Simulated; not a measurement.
# Ge2O8Cd2Li4, r2SCAN: a self-consistent calculation at fixed positions

Program: an electronic-structure code (development build), plane waves with its own PAW datasets. The cell is a slab in vacuum. It was generated, and needn't be a real material.

## Input

Lengths are in Å, energies in eV and positions fractional. Keys for the starting density, mixing and convergence are left out.

```yaml
crystal:
  lattice:
    - [7.513968, 0.0, 0.0]
    - [-3.451339, 7.595435, 0.0]
    - [0.0, 0.0, 20.02479862]
  atoms:
    - { symbol: Ge, position: [0.986188, 0.625234, 0.5076858] }
    - { symbol: Ge, position: [0.748899, 0.043107, 0.4468396] }
    - { symbol: O, position: [0.870862, 0.728133, 0.57080431] }
    - { symbol: O, position: [0.603883, 0.136526, 0.50502398] }
    - { symbol: O, position: [0.20793, 0.807364, 0.48231252] }
    - { symbol: O, position: [0.610615, 0.809715, 0.43794321] }
    - { symbol: O, position: [0.050214, 0.483123, 0.55276241] }
    - { symbol: O, position: [0.412512, 0.375689, 0.53230705] }
    - { symbol: Cd, position: [0.17442, 0.007947, 0.42447368] }
    - { symbol: Cd, position: [0.581078, 0.661167, 0.53276752] }
    - { symbol: Li, position: [0.998602, 0.980274, 0.57552632] }
    - { symbol: Li, position: [0.396344, 0.953538, 0.54441289] }
    - { symbol: Li, position: [0.176101, 0.367582, 0.49468755] }
    - { symbol: Li, position: [0.554231, 0.310153, 0.46661619] }
    - { symbol: O, position: [0.004328, 0.11867, 0.49131072] }
    - { symbol: O, position: [0.786369, 0.534781, 0.44048008] }
kpoints:
  mp_grid: { grid: [3, 3, 1], shift: [0.0, 0.0, 0.0] }
magnetization:
  spin_polarized: false
scf:
  occupations: { method: fermi_dirac }
  lower_state_search: "off"
hamiltonian:
  pseudopotentials: { kind: paw }
  xc: r2scan
efield:
  axis: 3
  dipole_correction: true
  amplitude: -0.261
basis:
  ecutwfc: 500
```

## Result

- Free energy: -30506.5809 eV per cell, -1906.6613 eV per atom (its zero depends on the PAW datasets)
- Energy extrapolated to zero smearing: -30506.4525 eV per cell
- Valence electrons: 128
- k-points at the start of the run: 5
- Spin: not polarised

Electrons near each atom are the smooth valence density's integral over a sphere (radii in Å: Ge 1.40, O 0.95, Cd 1.40, Li 1.40). The spheres may overlap, only waves up to 11 Å⁻¹ are summed, and the values aren't ionic charges.

| Atom | Electrons |
|---|---|
| Ge 1 | 14.27 |
| Ge 2 | 13.32 |
| O 3 | 5.65 |
| O 4 | 5.59 |
| O 5 | 5.70 |
| O 6 | 5.58 |
| O 7 | 5.67 |
| O 8 | 5.51 |
| Cd 9 | 18.53 |
| Cd 10 | 18.66 |
| Li 11 | 2.88 |
| Li 12 | 3.25 |
| Li 13 | 3.40 |
| Li 14 | 3.63 |
| O 15 | 5.59 |
| O 16 | 5.52 |

Long-wave Fourier components of the smooth valence density, as its integral over the cell times exp(-iG·r), in electrons:

| h k l | d, Å | Re | Im |
|---|---|---|---|
| 0 0 1 | 20.025 | -121 | -6.81 |
| 0 0 2 | 10.012 | 102 | 11.4 |
| 0 1 0 | 7.595 | 9.34 | 22.0 |
| 0 1 1 | 7.102 | -11.5 | -35.6 |
| 0 1 -1 | 7.102 | -3.09 | -5.76 |
| 1 0 0 | 6.841 | 8.28 | 10.4 |
| 0 0 3 | 6.675 | -74.6 | -12.5 |
| 1 -1 0 | 6.626 | 14.1 | -10.4 |
| 1 0 1 | 6.473 | -9.45 | -12.3 |
| 1 0 -1 | 6.473 | -4.78 | -8.19 |
| 1 -1 1 | 6.290 | -15.5 | 9.69 |
| 1 -1 -1 | 6.290 | -9.30 | 8.28 |
| 0 1 2 | 6.051 | 9.59 | 44.1 |
| 0 1 -2 | 6.051 | -5.93 | -9.78 |

This state isn't known to be the ground state.
